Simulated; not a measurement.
# Yb2Sn6, PBE: a self-consistent calculation at fixed positions

Program: an electronic-structure code (development build), plane waves with its own PAW datasets. The cell is a known structure type with other elements put in, at an estimated volume. It was generated, and needn't be a real material.

## Input

Lengths are in Å, energies in eV and positions fractional. Keys for the starting density, mixing and convergence are left out.

```yaml
crystal:
  lattice:
    - [9.36037953, 0.0, 0.0]
    - [0.0, 4.68018977, 0.0]
    - [0.0, 0.0, 4.68018977]
  atoms:
    - { symbol: Yb, position: [0.0, 0.0, 0.0] }
    - { symbol: Yb, position: [0.5, 0.0, 0.0] }
    - { symbol: Sn, position: [0.0, 0.5, 0.5] }
    - { symbol: Sn, position: [0.5, 0.5, 0.5] }
    - { symbol: Sn, position: [0.25, 0.0, 0.5] }
    - { symbol: Sn, position: [0.75, 0.0, 0.5] }
    - { symbol: Sn, position: [0.25, 0.5, 0.0] }
    - { symbol: Sn, position: [0.75, 0.5, 0.0] }
kpoints:
  mp_grid: { grid: [2, 4, 4], shift: [0.5, 0.5, 0.5] }
magnetization:
  spin_polarized: true
scf:
  occupations: { method: cold, width: 0.1906 }
hamiltonian:
  pseudopotentials: { kind: paw }
  xc: pbe
basis:
  ecutwfc: 420
```

## Result

- Free energy: -63738.7556 eV per cell, -7967.3444 eV per atom (its zero depends on the PAW datasets)
- Energy extrapolated to zero smearing: -63738.7444 eV per cell
- Valence electrons: 132
- k-points at the start of the run: 3
- Spin: collinear, with every site's spin moment under 0.01 μB

Electrons near each atom are the smooth valence density's integral over a sphere (radii in Å: Yb 1.40, Sn 1.40). The spheres may overlap, only waves up to 11 Å⁻¹ are summed, and the values aren't ionic charges.

| Atom | Electrons |
|---|---|
| Yb 1 | 22.07 |
| Yb 2 | 22.07 |
| Sn 3 | 12.22 |
| Sn 4 | 12.22 |
| Sn 5 | 12.22 |
| Sn 6 | 12.22 |
| Sn 7 | 12.22 |
| Sn 8 | 12.22 |

Long-wave Fourier components of the smooth valence density, as its integral over the cell times exp(-iG·r), in electrons:

| h k l | d, Å | Re | Im |
|---|---|---|---|
| 0 0 1 | 4.680 | 18.3 | 0.00 |
| 0 1 0 | 4.680 | 18.3 | 0.00 |
| 2 0 0 | 4.680 | 18.3 | 0.00 |
| 0 1 1 | 3.309 | 16.9 | 0.00 |
| 0 1 -1 | 3.309 | 16.9 | 0.00 |
| 2 0 1 | 3.309 | 16.9 | 0.00 |
| 2 0 -1 | 3.309 | 16.9 | 0.00 |
| 2 1 0 | 3.309 | 16.9 | 0.00 |
| 2 -1 0 | 3.309 | 16.9 | 0.00 |
| 2 1 1 | 2.702 | 75.0 | 0.00 |
| 2 1 -1 | 2.702 | 75.0 | 0.00 |
| 2 -1 1 | 2.702 | 75.0 | 0.00 |
| 2 -1 -1 | 2.702 | 75.0 | 0.00 |
| 0 0 2 | 2.340 | 65.5 | 0.00 |

This state isn't known to be the ground state.
